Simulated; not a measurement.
# S4Cs2Pd3, PBE +U: a self-consistent calculation at fixed positions

Program: an electronic-structure code (development build), plane waves with its own PAW datasets. The cell is strained, with displaced atoms. It was generated, and needn't be a real material.

## Input

Lengths are in Å, energies in eV and positions fractional. Keys for the starting density, mixing and convergence are left out.

```yaml
crystal:
  lattice:
    - [3.113396, 0.010392, 5.221549]
    - [3.094062, -6.928298, -0.001567]
    - [3.110106, 0.005442, -5.218138]
  atoms:
    - { symbol: S, position: [0.551789, 0.223852, 0.221787] }
    - { symbol: S, position: [0.24303, 0.210422, 0.567289] }
    - { symbol: S, position: [0.447575, 0.784915, 0.792697] }
    - { symbol: S, position: [0.763003, 0.790923, 0.437997] }
    - { symbol: Cs, position: [0.167174, 0.676496, 0.164211] }
    - { symbol: Cs, position: [0.839504, 0.327119, 0.83443] }
    - { symbol: Pd, position: [0.488331, 0.016424, 0.500369] }
    - { symbol: Pd, position: [0.008499, 0.003271, 0.509514] }
    - { symbol: Pd, position: [0.494325, 0.003482, 0.98938] }
kpoints:
  mp_grid: { grid: [4, 3, 4], shift: [0.5, 0.0, 0.5] }
magnetization:
  spin_polarized: true
scf:
  occupations: { method: gaussian, width: 0.0134 }
hamiltonian:
  pseudopotentials: { kind: paw }
  xc: pbe
  hubbard:
    projectors: all-electron-ortho-atomic
    sites:
      - { species: Pd, l: d, u_eff: 2.75 }
      - { species: S, l: p, u_eff: 0.0 }
    v: [{ species: [Pd, S], l: [d, p], v: 1.27, r_cut: 2.538 }]
basis:
  ecutwfc: 420
```

## Result

- Free energy: -35873.5443 eV per cell, -3985.9494 eV per atom (its zero depends on the PAW datasets)
- Energy extrapolated to zero smearing: -35873.5443 eV per cell
- Valence electrons: 96
- k-points at the start of the run: 24
- Spin: collinear, with every site's spin moment under 0.01 μB

Electrons near each atom are the smooth valence density's integral over a sphere (radii in Å: S 1.32, Cs 1.40, Pd 1.40). The spheres may overlap, only waves up to 11 Å⁻¹ are summed, and the values aren't ionic charges.

| Atom | Electrons |
|---|---|
| S 1 | 5.45 |
| S 2 | 5.77 |
| S 3 | 5.54 |
| S 4 | 5.45 |
| Cs 5 | 6.70 |
| Cs 6 | 6.70 |
| Pd 7 | 17.81 |
| Pd 8 | 17.55 |
| Pd 9 | 17.73 |

Long-wave Fourier components of the smooth valence density, as the integral over the cell of the density times exp(-iG·r), in electrons:

| h k l | d, Å | Re | Im |
|---|---|---|---|
| 0 1 0 | 6.936 | 47.4 | -2.37 |
| 1 0 -1 | 5.220 | -12.5 | 0.99 |
| 1 0 0 | 4.998 | -17.1 | -2.60 |
| 0 0 1 | 4.993 | -15.6 | 2.01 |
| 1 1 0 | 4.982 | -16.4 | -0.90 |
| 0 1 1 | 4.980 | -15.7 | 4.01 |
| 1 -1 -1 | 4.173 | -20.6 | 2.78 |
| 1 1 -1 | 4.169 | -20.0 | 0.55 |
| 1 -1 0 | 3.506 | -17.3 | -3.58 |
| 0 1 -1 | 3.503 | -18.1 | -0.19 |
| 0 2 1 | 3.490 | -17.4 | 4.64 |
| 1 2 0 | 3.489 | -17.5 | 0.66 |
| 0 2 0 | 3.468 | 22.1 | -3.26 |
| 1 1 1 | 3.112 | 5.54 | -0.55 |

This state isn't known to be the ground state.
